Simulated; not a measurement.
# TiPbO3, a composed functional: a self-consistent calculation at fixed positions

Program: an electronic-structure code (development build), plane waves with its own PAW datasets. The cell matches entry 1525905 of the Crystallography Open Database, at 1.042 times its volume per atom.

## Input

Lengths are in Å, energies in eV and positions fractional. Keys for the starting density, mixing and convergence are left out.

```yaml
crystal:
  lattice:
    - [3.95471849, 0.0, 0.0]
    - [0.0, 3.95471849, 0.0]
    - [0.0, 0.0, 4.20891737]
  atoms:
    - { symbol: Ti, position: [0.0, 0.0, 0.0337], spin: 1.0 }
    - { symbol: Pb, position: [0.5, 0.5, 0.5], spin: 0.0 }
    - { symbol: O, position: [0.0, 0.0, 0.6088], spin: 0.0 }
    - { symbol: O, position: [0.5, 0.0, 0.1123], spin: 0.0 }
    - { symbol: O, position: [0.0, 0.5, 0.1123], spin: 0.0 }
kpoints:
  mp_grid: { grid: [3, 3, 3], shift: [0, 0, 0] }
magnetization:
  spin_polarized: true
scf:
  occupations: { method: fermi_dirac }
hamiltonian:
  pseudopotentials: { kind: paw }
  xc: { exchange: pbesol, correlation: pbesol, exx: { coeff: 0.134 } }
basis:
  ecutwfc: 420
```

## Result

The hybrid ran on the mesh above. Its free energy and density were then corrected to a 5×5×4 mesh, by adding the change that a PBEsol run showed between the two meshes.

- Free energy: -15944.9577 eV per cell, -3188.9915 eV per atom (its zero depends on the PAW datasets)
- Valence electrons: 44
- k-points at the start of the run: 6
- Spin: collinear, with every site's spin moment under 0.01 μB

Electrons near each atom are the smooth valence density's integral over a sphere (radii in Å: Ti 1.40, Pb 1.40, O 0.95). The spheres may overlap, only waves up to 11 Å⁻¹ are summed, and the values aren't ionic charges.

| Atom | Electrons |
|---|---|
| Ti 1 | 11.79 |
| Pb 2 | 11.77 |
| O 3 | 5.67 |
| O 4 | 5.68 |
| O 5 | 5.68 |

Long-wave Fourier components of the smooth valence density, as its integral over the cell times exp(-iG·r), in electrons:

| h k l | d, Å | Re | Im |
|---|---|---|---|
| 0 0 1 | 4.209 | 2.83 | -5.29 |
| 0 1 0 | 3.955 | 4.31 | 0.00 |
| 1 0 0 | 3.955 | 4.31 | 0.00 |
| 0 1 1 | 2.882 | 10.5 | 1.32 |
| 0 1 -1 | 2.882 | 10.5 | -1.32 |
| 1 0 1 | 2.882 | 10.5 | 1.32 |
| 1 0 -1 | 2.882 | 10.5 | -1.32 |
| 1 1 0 | 2.796 | 9.32 | 0.00 |
| 1 -1 0 | 2.796 | 9.32 | 0.00 |
| 1 1 1 | 2.329 | -8.30 | 5.90 |
| 1 1 -1 | 2.329 | -8.30 | -5.90 |
| 1 -1 1 | 2.329 | -8.30 | 5.90 |
| 1 -1 -1 | 2.329 | -8.30 | -5.90 |
| 0 0 2 | 2.104 | 10.9 | -11.7 |

This state isn't known to be the ground state.
